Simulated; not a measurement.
# Be18O18, PBEsol +U: a self-consistent calculation at fixed positions

Program: an electronic-structure code (development build), plane waves with its own PAW datasets. The cell is a crystal's, with a point defect. It was generated, and needn't be a real material.

## Input

Lengths are in Å, energies in eV and positions fractional. Keys for the starting density, mixing and convergence are left out.

```yaml
crystal:
  lattice:
    - [8.12883533, 0.0, 0.0]
    - [-4.06441766, 7.0397779, 0.0]
    - [0.0, 0.0, 4.37602302]
  atoms:
    - { symbol: Be, position: [0.111111111, 0.888888889, 0.0] }
    - { symbol: Be, position: [0.111111111, 0.222222222, 0.0] }
    - { symbol: Be, position: [0.123807754, 0.561903877, 0.006913322] }
    - { symbol: Be, position: [0.444444444, 0.888888889, 0.0] }
    - { symbol: Be, position: [0.444444444, 0.222222222, 0.0] }
    - { symbol: Be, position: [0.444444444, 0.555555556, 0.0] }
    - { symbol: Be, position: [0.777777778, 0.888888889, 0.0] }
    - { symbol: Be, position: [0.771429456, 0.209525579, 0.006913322] }
    - { symbol: Be, position: [0.771429456, 0.561903877, 0.006913322] }
    - { symbol: Be, position: [0.222222222, 0.777777778, 0.5] }
    - { symbol: Be, position: [0.222222222, 0.111111111, 0.5] }
    - { symbol: Be, position: [0.222222222, 0.444444444, 0.5] }
    - { symbol: Be, position: [0.555555556, 0.777777778, 0.5] }
    - { symbol: Be, position: [0.555555556, 0.111111111, 0.5] }
    - { symbol: Be, position: [0.555555556, 0.444444444, 0.5] }
    - { symbol: Be, position: [0.888888889, 0.777777778, 0.5] }
    - { symbol: Be, position: [0.888888889, 0.111111111, 0.5] }
    - { symbol: Be, position: [0.888888889, 0.444444444, 0.478436453] }
    - { symbol: O, position: [0.111111111, 0.888888889, 0.379] }
    - { symbol: O, position: [0.111111111, 0.222222222, 0.379] }
    - { symbol: O, position: [0.111111111, 0.555555556, 0.379] }
    - { symbol: O, position: [0.444444444, 0.888888889, 0.379] }
    - { symbol: O, position: [0.444444444, 0.222222222, 0.379] }
    - { symbol: O, position: [0.444444444, 0.555555556, 0.379] }
    - { symbol: O, position: [0.777777778, 0.888888889, 0.379] }
    - { symbol: O, position: [0.777777778, 0.222222222, 0.379] }
    - { symbol: O, position: [0.777777778, 0.555555556, 0.379] }
    - { symbol: O, position: [0.222222222, 0.777777778, 0.879] }
    - { symbol: O, position: [0.222222222, 0.111111111, 0.879] }
    - { symbol: O, position: [0.222222222, 0.444444444, 0.879] }
    - { symbol: O, position: [0.555555556, 0.777777778, 0.879] }
    - { symbol: O, position: [0.555555556, 0.111111111, 0.879] }
    - { symbol: O, position: [0.555555556, 0.444444444, 0.879] }
    - { symbol: O, position: [0.888888889, 0.777777778, 0.879] }
    - { symbol: O, position: [0.888888889, 0.111111111, 0.879] }
    - { symbol: O, position: [0.888888889, 0.444444444, 0.879], spin: 1.0 }
kpoints:
  mp_grid: { grid: [3, 3, 4], shift: [0.0, 0.0, 0.5] }
magnetization:
  spin_polarized: true
scf:
  occupations: { method: gaussian, width: 0.0212 }
hamiltonian:
  pseudopotentials: { kind: paw }
  xc: pbesol
  hubbard:
    projectors: all-electron-ortho-atomic
    sites: [{ species: O, l: p, u_eff: 6.01 }]
basis:
  ecutwfc: 420
total_charge: 1
```

## Result

- Free energy: -11757.8459 eV per cell, -326.6068 eV per atom (its zero depends on the PAW datasets)
- Energy extrapolated to zero smearing: -11757.8459 eV per cell
- Valence electrons: 143
- k-points at the start of the run: 18 (the crystal's symmetry wasn't imposed)
- Spin: collinear
- Total spin moment of the cell: about 1.0 μB

Electrons near each atom are the smooth valence density's integral over a sphere (radii in Å: Be 1.31, O 0.95). The spheres may overlap, only waves up to 11 Å⁻¹ are summed, and the values aren't ionic charges. The spin moments are the program's own, from other spheres that don't overlap.

| Atom | Electrons | Spin moment, μB |
|---|---|---|
| Be 1 | 4.31 | 0.00 |
| Be 2 | 4.31 | 0.00 |
| Be 3 | 4.31 | 0.00 |
| Be 4 | 4.30 | 0.00 |
| Be 5 | 4.31 | 0.00 |
| Be 6 | 4.31 | 0.00 |
| Be 7 | 4.30 | 0.00 |
| Be 8 | 4.26 | 0.01 |
| Be 9 | 4.31 | 0.00 |
| Be 10 | 4.31 | 0.00 |
| Be 11 | 4.31 | 0.00 |
| Be 12 | 4.31 | 0.00 |
| Be 13 | 4.32 | 0.00 |
| Be 14 | 4.31 | 0.00 |
| Be 15 | 4.31 | 0.00 |
| Be 16 | 4.31 | 0.00 |
| Be 17 | 4.31 | 0.00 |
| Be 18 | 4.31 | 0.00 |
| O 19 | 5.96 | 0.00 |
| O 20 | 5.96 | 0.00 |
| O 21 | 5.97 | 0.01 |
| O 22 | 5.96 | 0.01 |
| O 23 | 5.96 | 0.00 |
| O 24 | 5.96 | 0.00 |
| O 25 | 5.96 | 0.01 |
| O 26 | 5.97 | 0.03 |
| O 27 | 5.97 | 0.01 |
| O 28 | 5.96 | 0.03 |
| O 29 | 5.96 | 0.00 |
| O 30 | 5.97 | 0.00 |
| O 31 | 5.96 | 0.00 |
| O 32 | 5.96 | 0.03 |
| O 33 | 5.97 | 0.00 |
| O 34 | 5.96 | 0.03 |
| O 35 | 5.96 | 0.03 |
| O 36 | 5.62 | 0.59 |

Long-wave Fourier components of the smooth valence density, as its integral over the cell times exp(-iG·r), in electrons:

| h k l | d, Å | Re | Im |
|---|---|---|---|
| 1 0 0 | 7.040 | -0.39 | -0.27 |
| 0 1 0 | 7.040 | 0.35 | 0.20 |
| 1 -1 0 | 7.040 | 0.43 | 0.20 |
| 0 0 1 | 4.376 | -0.27 | -0.51 |
| 1 1 0 | 4.064 | 0.18 | 0.33 |
| 2 -1 0 | 4.064 | 0.22 | 0.38 |
| 1 -2 0 | 4.064 | -0.37 | 0.01 |
| 1 0 1 | 3.716 | -0.04 | -0.42 |
| 1 0 -1 | 3.716 | -0.50 | 0.11 |
| 0 1 1 | 3.716 | 0.11 | 0.39 |
| 0 1 -1 | 3.716 | 0.35 | -0.17 |
| 1 -1 1 | 3.716 | 0.15 | 0.48 |
| 1 -1 -1 | 3.716 | 0.38 | -0.17 |
| 2 0 0 | 3.520 | -0.13 | -0.47 |

This state isn't known to be the ground state.
